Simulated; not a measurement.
# Al8La4, r2SCAN: a self-consistent calculation at fixed positions

Program: an electronic-structure code (development build), plane waves with its own PAW datasets. The cell is a known structure type with other elements put in, at an estimated volume. It was generated, and needn't be a real material.

## Input

Lengths are in Å, energies in eV and positions fractional. Keys for the starting density, mixing and convergence are left out.

```yaml
crystal:
  lattice:
    - [5.704216, 0.0, 0.0]
    - [-2.852108, 4.939997, 0.0]
    - [0.0, 0.0, 9.215821]
  atoms:
    - { symbol: Al, position: [0.833, 0.666, 0.25] }
    - { symbol: Al, position: [0.167, 0.833, 0.75] }
    - { symbol: Al, position: [0.334, 0.167, 0.25] }
    - { symbol: Al, position: [0.167, 0.334, 0.75] }
    - { symbol: Al, position: [0.833, 0.167, 0.25] }
    - { symbol: Al, position: [0.666, 0.833, 0.75] }
    - { symbol: La, position: [0.3333, 0.6667, 0.063] }
    - { symbol: La, position: [0.6666, 0.3333, 0.563] }
    - { symbol: La, position: [0.3333, 0.6667, 0.437] }
    - { symbol: La, position: [0.6667, 0.3334, 0.937] }
    - { symbol: Al, position: [0.0, 0.0, 0.0] }
    - { symbol: Al, position: [0.0, 0.0, 0.5] }
kpoints:
  mp_grid: { grid: [4, 4, 2], shift: [0.0, 0.0, 0.5] }
magnetization:
  spin_polarized: false
scf:
  occupations: { method: cold, width: 0.0768 }
  lower_state_search: "off"
hamiltonian:
  pseudopotentials: { kind: paw }
  xc: r2scan
basis:
  ecutwfc: 500
```

## Result

- Free energy: -29387.8888 eV per cell, -2448.9907 eV per atom (its zero depends on the PAW datasets)
- Energy extrapolated to zero smearing: -29387.8869 eV per cell
- Valence electrons: 68
- k-points at the start of the run: 10
- Spin: not polarised

Electrons near each atom are the smooth valence density's integral over a sphere (radii in Å: Al 1.40, La 1.40). The spheres may overlap, only waves up to 11 Å⁻¹ are summed, and the values aren't ionic charges.

| Atom | Electrons |
|---|---|
| Al 1 | 2.10 |
| Al 2 | 2.10 |
| Al 3 | 2.10 |
| Al 4 | 2.10 |
| Al 5 | 2.10 |
| Al 6 | 2.10 |
| La 7 | 8.31 |
| La 8 | 8.31 |
| La 9 | 8.31 |
| La 10 | 8.31 |
| Al 11 | 2.09 |
| Al 12 | 2.09 |

Long-wave Fourier components of the smooth valence density, as the integral over the cell of the density times exp(-iG·r), in electrons:

| h k l | d, Å | Re | Im |
|---|---|---|---|
| 0 1 0 | 4.940 | -9.49 | 0.00 |
| 1 0 0 | 4.940 | -9.49 | 0.00 |
| 1 -1 0 | 4.940 | -9.50 | 0.00 |
| 0 0 2 | 4.608 | 13.1 | 0.00 |
| 0 1 1 | 4.354 | 6.19 | 0.00 |
| 0 1 -1 | 4.354 | -6.19 | 0.00 |
| 1 0 1 | 4.354 | -6.19 | 0.00 |
| 1 0 -1 | 4.354 | 6.19 | 0.00 |
| 1 -1 1 | 4.354 | 6.19 | 0.00 |
| 1 -1 -1 | 4.354 | -6.19 | 0.00 |
| 0 1 2 | 3.370 | -5.82 | 0.00 |
| 0 1 -2 | 3.370 | -5.82 | 0.00 |
| 1 0 2 | 3.370 | -5.82 | 0.00 |
| 1 0 -2 | 3.370 | -5.82 | 0.00 |

This state isn't known to be the ground state.
